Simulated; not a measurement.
# CrF6Mg, a composed functional: a self-consistent calculation at fixed positions

Program: an electronic-structure code (development build), plane waves with its own PAW datasets. The cell is strained, with displaced atoms. It was generated, and needn't be a real material.

## Input

Lengths are in Å, energies in eV and positions fractional. Keys for the starting density, mixing and convergence are left out.

```yaml
crystal:
  lattice:
    - [5.156337, 0.072577, -0.068888]
    - [-2.515315, 4.338365, -0.04715]
    - [-0.101183, -2.997509, 4.483036]
  atoms:
    - { symbol: Cr, position: [0.007783, 0.007693, 0.988991] }
    - { symbol: F, position: [0.246234, 0.957133, 0.788035] }
    - { symbol: F, position: [0.839935, 0.096419, 0.792676] }
    - { symbol: F, position: [0.66844, 0.538649, 0.768385] }
    - { symbol: F, position: [0.708117, 0.094576, 0.207505] }
    - { symbol: F, position: [0.118391, 0.89129, 0.195561] }
    - { symbol: F, position: [0.319137, 0.502328, 0.261068] }
    - { symbol: Mg, position: [0.469973, 0.961804, 0.450504] }
kpoints:
  mp_grid: { grid: [4, 5, 4], shift: [0.5, 0.0, 0.0] }
magnetization:
  spin_polarized: false
scf:
  occupations: { method: cold, width: 0.0105 }
  lower_state_search: "off"
hamiltonian:
  pseudopotentials: { kind: paw }
  xc: { exchange: { b88: 0.89, pbe: 0.11 }, correlation: pbesol }
total_charge: 1
basis:
  ecutwfc: 420
```

## Result

- Free energy: -10189.6594 eV per cell, -1273.7074 eV per atom (its zero depends on the PAW datasets)
- Energy extrapolated to zero smearing: -10189.6594 eV per cell
- Valence electrons: 65
- k-points at the start of the run: 40
- Spin: not polarised

Electrons near each atom are the smooth valence density's integral over a sphere (radii in Å: Cr 1.40, F 0.96, Mg 1.40). The spheres may overlap, only waves up to 11 Å⁻¹ are summed, and the values aren't ionic charges.

| Atom | Electrons |
|---|---|
| Cr 1 | 16.25 |
| F 2 | 6.69 |
| F 3 | 6.72 |
| F 4 | 6.68 |
| F 5 | 6.66 |
| F 6 | 6.75 |
| F 7 | 6.78 |
| Mg 8 | 10.01 |

Long-wave Fourier components of the smooth valence density, as its integral over the cell times exp(-iG·r), in electrons:

| h k l | d, Å | Re | Im |
|---|---|---|---|
| 0 0 1 | 4.425 | 10.4 | -1.71 |
| 1 0 0 | 4.205 | 3.60 | -1.30 |
| 0 1 -1 | 4.197 | 7.53 | -2.04 |
| 1 -1 0 | 4.170 | 3.96 | -0.22 |
| 1 0 -1 | 3.795 | 27.3 | -1.31 |
| 1 -1 1 | 3.653 | 24.1 | 4.62 |
| 0 1 0 | 3.591 | 25.4 | 1.44 |
| 0 1 -2 | 2.691 | 8.59 | -2.02 |
| 1 -1 -1 | 2.652 | 6.98 | -7.46 |
| 1 0 1 | 2.619 | 8.93 | 4.50 |
| 2 -1 0 | 2.577 | 5.47 | -3.60 |
| 1 1 -1 | 2.567 | 2.03 | 0.39 |
| 1 -2 1 | 2.507 | 0.58 | 0.21 |
| 1 0 -2 | 2.329 | 1.88 | 1.83 |

This state isn't known to be the ground state.
